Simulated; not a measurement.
# Br8Pb4, PBE: a self-consistent calculation at fixed positions

Program: an electronic-structure code (development build), plane waves with its own PAW datasets. The cell is a slab in vacuum. It was generated, and needn't be a real material.

## Input

Lengths are in Å, energies in eV and positions fractional. Keys for the starting density, mixing and convergence are left out.

```yaml
crystal:
  lattice:
    - [4.737962, 0.0, 0.0]
    - [0.014302, 8.089208, 0.0]
    - [0.0, 0.0, 27.36402599]
  atoms:
    - { symbol: Br, position: [0.21508, 0.840903, 0.34361994] }
    - { symbol: Br, position: [0.739411, 0.16252, 0.65638006] }
    - { symbol: Br, position: [0.247206, 0.372677, 0.4544404] }
    - { symbol: Br, position: [0.708462, 0.623229, 0.51787567] }
    - { symbol: Br, position: [0.196208, 0.482167, 0.60934409] }
    - { symbol: Br, position: [0.672807, 0.488091, 0.38538225] }
    - { symbol: Br, position: [0.289922, 0.987403, 0.5511193] }
    - { symbol: Br, position: [0.711279, 0.044859, 0.42777911] }
    - { symbol: Pb, position: [0.228315, 0.240669, 0.37205299] }
    - { symbol: Pb, position: [0.746768, 0.764831, 0.64095342] }
    - { symbol: Pb, position: [0.310433, 0.751965, 0.46391507] }
    - { symbol: Pb, position: [0.788969, 0.256437, 0.52799254] }
kpoints:
  mp_grid: { grid: [4, 3, 1], shift: [0.0, 0.5, 0.0] }
magnetization:
  spin_polarized: false
scf:
  occupations: { method: fermi_dirac }
hamiltonian:
  pseudopotentials: { kind: paw }
  xc: pbe
basis:
  ecutwfc: 420
```

## Result

- Free energy: -69897.4012 eV per cell, -5824.7834 eV per atom (its zero depends on the PAW datasets)
- Energy extrapolated to zero smearing: -69897.3581 eV per cell
- Valence electrons: 112
- k-points at the start of the run: 7
- Spin: not polarised

Electrons near each atom are the smooth valence density's integral over a sphere (radii in Å: Br 1.40, Pb 1.40). The spheres may overlap, only waves up to 11 Å⁻¹ are summed, and the values aren't ionic charges.

| Atom | Electrons |
|---|---|
| Br 1 | 5.96 |
| Br 2 | 5.94 |
| Br 3 | 6.20 |
| Br 4 | 6.13 |
| Br 5 | 5.96 |
| Br 6 | 6.05 |
| Br 7 | 6.02 |
| Br 8 | 6.02 |
| Pb 9 | 11.87 |
| Pb 10 | 11.66 |
| Pb 11 | 11.82 |
| Pb 12 | 11.72 |

Long-wave Fourier components of the smooth valence density, as the integral over the cell of the density times exp(-iG·r), in electrons:

| h k l | d, Å | Re | Im |
|---|---|---|---|
| 0 0 1 | 27.364 | -90.0 | -2.23 |
| 0 0 2 | 13.682 | 40.1 | 5.05 |
| 0 0 3 | 9.121 | 3.99 | -7.50 |
| 0 1 0 | 8.089 | -0.69 | -2.71 |
| 0 1 1 | 7.757 | -4.60 | 3.26 |
| 0 1 -1 | 7.757 | 8.80 | 2.49 |
| 0 1 2 | 6.963 | 4.80 | -3.13 |
| 0 1 -2 | 6.963 | -13.5 | -2.18 |
| 0 0 4 | 6.841 | -18.2 | 7.51 |
| 0 1 3 | 6.052 | -0.42 | 1.21 |
| 0 1 -3 | 6.052 | 8.33 | 0.48 |
| 0 0 5 | 5.473 | 4.75 | -3.94 |
| 0 1 4 | 5.223 | -7.49 | 2.00 |
| 0 1 -4 | 5.223 | 6.60 | 2.98 |

This state isn't known to be the ground state.
